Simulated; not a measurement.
# Te4CdAl2, r2SCAN: a self-consistent calculation at fixed positions

Program: an electronic-structure code (development build), plane waves with its own PAW datasets. The cell is a slab in vacuum. It was generated, and needn't be a real material.

## Input

Lengths are in Å, energies in eV and positions fractional. Keys for the starting density, mixing and convergence are left out.

```yaml
crystal:
  lattice:
    - [5.897011, 0.0, 0.0]
    - [3.188029, -11.068686, 0.0]
    - [0.0, 0.0, 13.202088]
  atoms:
    - { symbol: Te, position: [0.549085, 0.392048, 0.207995] }
    - { symbol: Te, position: [0.131966, 0.224396, 0.015853] }
    - { symbol: Te, position: [0.940535, 0.608581, 0.079323] }
    - { symbol: Te, position: [0.746812, 0.000289, 0.144809] }
    - { symbol: Cd, position: [0.100799, 0.798776, 0.114086] }
    - { symbol: Al, position: [0.288048, 0.420563, 0.048644] }
    - { symbol: Al, position: [0.703005, 0.580567, 0.236046] }
kpoints:
  mp_grid: { grid: [3, 2, 1], shift: [0.0, 0.5, 0.0] }
magnetization:
  spin_polarized: false
scf:
  occupations: { method: fermi_dirac }
  lower_state_search: "off"
hamiltonian:
  pseudopotentials: { kind: paw }
  xc: r2scan
basis:
  ecutwfc: 500
```

## Result

- Free energy: -37324.5165 eV per cell, -5332.0738 eV per atom (its zero depends on the PAW datasets)
- Energy extrapolated to zero smearing: -37324.3771 eV per cell
- Valence electrons: 90
- k-points at the start of the run: 3
- Spin: not polarised

Electrons near each atom are the smooth valence density's integral over a sphere (radii in Å: Te 1.40, Cd 1.40, Al 1.40). The spheres may overlap, only waves up to 11 Å⁻¹ are summed, and the values aren't ionic charges.

| Atom | Electrons |
|---|---|
| Te 1 | 14.13 |
| Te 2 | 13.94 |
| Te 3 | 14.25 |
| Te 4 | 13.95 |
| Cd 5 | 18.67 |
| Al 6 | 1.91 |
| Al 7 | 1.81 |

Long-wave Fourier components of the smooth valence density, as the integral over the cell of the density times exp(-iG·r), in electrons:

| h k l | d, Å | Re | Im |
|---|---|---|---|
| 0 0 1 | 13.202 | 60.1 | -52.4 |
| 0 1 0 | 11.069 | -4.52 | 3.08 |
| 0 1 1 | 8.482 | 7.09 | 7.18 |
| 0 1 -1 | 8.482 | -6.01 | 0.03 |
| 0 0 2 | 6.601 | 7.83 | -54.8 |
| 1 1 0 | 5.728 | 4.26 | 22.3 |
| 0 1 2 | 5.669 | 19.6 | -3.74 |
| 0 1 -2 | 5.669 | -13.2 | 2.96 |
| 1 0 0 | 5.667 | 21.8 | 2.30 |
| 0 2 0 | 5.534 | -6.08 | 5.74 |
| 1 1 1 | 5.255 | 15.3 | -2.03 |
| 1 1 -1 | 5.255 | -27.7 | 25.1 |
| 1 0 1 | 5.207 | 36.1 | -8.10 |
| 1 0 -1 | 5.207 | 16.4 | -2.21 |

This state isn't known to be the ground state.
